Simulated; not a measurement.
# Ti4O6, PBE: a self-consistent calculation at fixed positions

Program: an electronic-structure code (development build), plane waves with its own PAW datasets. The cell is strained, with displaced atoms. It was generated, and needn't be a real material.

## Input

Lengths are in Å, energies in eV and positions fractional. Keys for the starting density, mixing and convergence are left out.

```yaml
crystal:
  lattice:
    - [5.46936903, -0.18464616, -0.13534209]
    - [2.83787268, 4.44282093, -0.18404617]
    - [2.83180545, 1.40297086, 4.00555756]
  atoms:
    - { symbol: Ti, position: [0.10454471, 0.09763742, 0.08991773] }
    - { symbol: Ti, position: [0.39905728, 0.4137181, 0.39329406] }
    - { symbol: Ti, position: [0.90298946, 0.88700644, 0.90132236] }
    - { symbol: Ti, position: [0.59896143, 0.59644453, 0.60819513] }
    - { symbol: O, position: [0.69427374, 0.80325569, 0.2467509] }
    - { symbol: O, position: [0.25204997, 0.69300396, 0.79989854] }
    - { symbol: O, position: [0.80851613, 0.24971149, 0.6999461] }
    - { symbol: O, position: [0.29766466, 0.21047802, 0.74825841] }
    - { symbol: O, position: [0.75756312, 0.30178208, 0.19166198] }
    - { symbol: O, position: [0.21365529, 0.73868467, 0.29318037] }
kpoints:
  mp_grid: { grid: [4, 4, 5], shift: [0.0, 0.5, 0.5] }
magnetization:
  spin_polarized: true
  magnetic_field: 4.92
scf:
  occupations: { method: fermi_dirac }
hamiltonian:
  pseudopotentials: { kind: paw }
  xc: pbe
basis:
  ecutwfc: 420
```

## Result

- Free energy: -13388.2124 eV per cell, -1338.8212 eV per atom (its zero depends on the PAW datasets)
- Energy extrapolated to zero smearing: -13388.1783 eV per cell
- Valence electrons: 84
- k-points at the start of the run: 40
- Spin: collinear, with every site's spin moment under 0.01 μB

Electrons near each atom are the smooth valence density's integral over a sphere (radii in Å: Ti 1.40, O 0.95). The spheres may overlap, only waves up to 11 Å⁻¹ are summed, and the values aren't ionic charges.

| Atom | Electrons |
|---|---|
| Ti 1 | 15.40 |
| Ti 2 | 15.72 |
| Ti 3 | 15.30 |
| Ti 4 | 15.28 |
| O 5 | 6.41 |
| O 6 | 6.30 |
| O 7 | 6.22 |
| O 8 | 6.49 |
| O 9 | 6.21 |
| O 10 | 6.44 |

Long-wave Fourier components of the smooth valence density, as its integral over the cell times exp(-iG·r), in electrons:

| h k l | d, Å | Re | Im |
|---|---|---|---|
| 1 0 0 | 4.389 | -0.15 | -0.70 |
| 1 1 1 | 4.330 | -0.35 | -0.48 |
| 0 1 0 | 4.298 | -1.82 | 0.95 |
| 0 0 1 | 4.111 | 1.39 | 0.51 |
| 1 1 0 | 3.763 | 19.9 | -0.31 |
| 1 0 1 | 3.755 | 19.4 | 0.87 |
| 0 1 1 | 3.603 | 19.7 | 0.09 |
| 2 1 1 | 2.737 | -29.3 | 0.28 |
| 1 -1 0 | 2.659 | 17.8 | 1.24 |
| 1 2 1 | 2.635 | -28.4 | -0.09 |
| 0 1 -1 | 2.585 | 17.0 | 0.20 |
| 1 0 -1 | 2.571 | 17.6 | -0.79 |
| 1 1 2 | 2.545 | -28.0 | -0.70 |
| 2 0 1 | 2.316 | -8.14 | 0.12 |

This state isn't known to be the ground state.
